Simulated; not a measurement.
# YSi2Pt2, a composed functional: a self-consistent calculation at fixed positions

Program: an electronic-structure code (development build), plane waves with its own PAW datasets. The cell is strained, with displaced atoms. It was generated, and needn't be a real material.

## Input

Lengths are in Å, energies in eV and positions fractional. Keys for the starting density, mixing and convergence are left out.

```yaml
crystal:
  lattice:
    - [-0.061699, 4.120839, -0.043927]
    - [3.919597, -0.061699, -0.055127]
    - [1.993962, 2.081375, -4.811304]
  atoms:
    - { symbol: "Y", position: [0.02318, 0.081457, 0.994058] }
    - { symbol: Si, position: [0.356693, 0.336528, 0.250012] }
    - { symbol: Si, position: [0.626641, 0.609221, 0.744423] }
    - { symbol: Pt, position: [0.782331, 0.251367, 0.465429] }
    - { symbol: Pt, position: [0.276193, 0.798373, 0.520918] }
kpoints:
  mp_grid: { grid: [3, 3, 3], shift: [0, 0, 0] }
magnetization:
  spin_polarized: false
scf:
  occupations: { method: cold, width: 0.096 }
hamiltonian:
  pseudopotentials: { kind: paw }
  xc:
    exchange: hjs_pbesol
    correlation: pbesol
    exx: { coeff: 0.26, omega: 0.234 }
basis:
  ecutwfc: 420
```

## Result

The hybrid ran on the mesh above. Its free energy and density were then corrected to a 5×5×4 mesh, by adding the change that a PBEsol run showed between the two meshes.

- Free energy: -29915.6485 eV per cell, -5983.1297 eV per atom (its zero depends on the PAW datasets)
- Valence electrons: 55
- k-points at the start of the run: 14
- Spin: not polarised

Electrons near each atom are the smooth valence density's integral over a sphere (radii in Å: Y 1.40, Si 1.40, Pt 1.40). The spheres may overlap, only waves up to 11 Å⁻¹ are summed, and the values aren't ionic charges.

| Atom | Electrons |
|---|---|
| Y 1 | 9.05 |
| Si 2 | 4.88 |
| Si 3 | 4.32 |
| Pt 4 | 17.70 |
| Pt 5 | 17.79 |

Long-wave Fourier components of the smooth valence density, as its integral over the cell times exp(-iG·r), in electrons:

| h k l | d, Å | Re | Im |
|---|---|---|---|
| 0 0 1 | 4.760 | -20.9 | -0.94 |
| 1 0 1 | 3.811 | 7.93 | -1.51 |
| 1 0 0 | 3.750 | 4.65 | -1.20 |
| 0 1 1 | 3.659 | -4.87 | -2.56 |
| 0 1 0 | 3.587 | 7.04 | -4.10 |
| 1 -1 0 | 2.884 | -14.1 | 2.12 |
| 1 1 1 | 2.795 | -13.0 | 3.48 |
| 1 0 2 | 2.541 | -0.88 | 0.34 |
| 0 1 2 | 2.500 | 12.9 | -2.15 |
| 1 0 -1 | 2.487 | 1.44 | 0.12 |
| 1 -1 -1 | 2.472 | 20.3 | 0.11 |
| 1 -1 1 | 2.461 | 21.1 | 1.86 |
| 1 1 2 | 2.448 | 18.3 | -6.07 |
| 0 1 -1 | 2.432 | 4.50 | -2.01 |

This state isn't known to be the ground state.
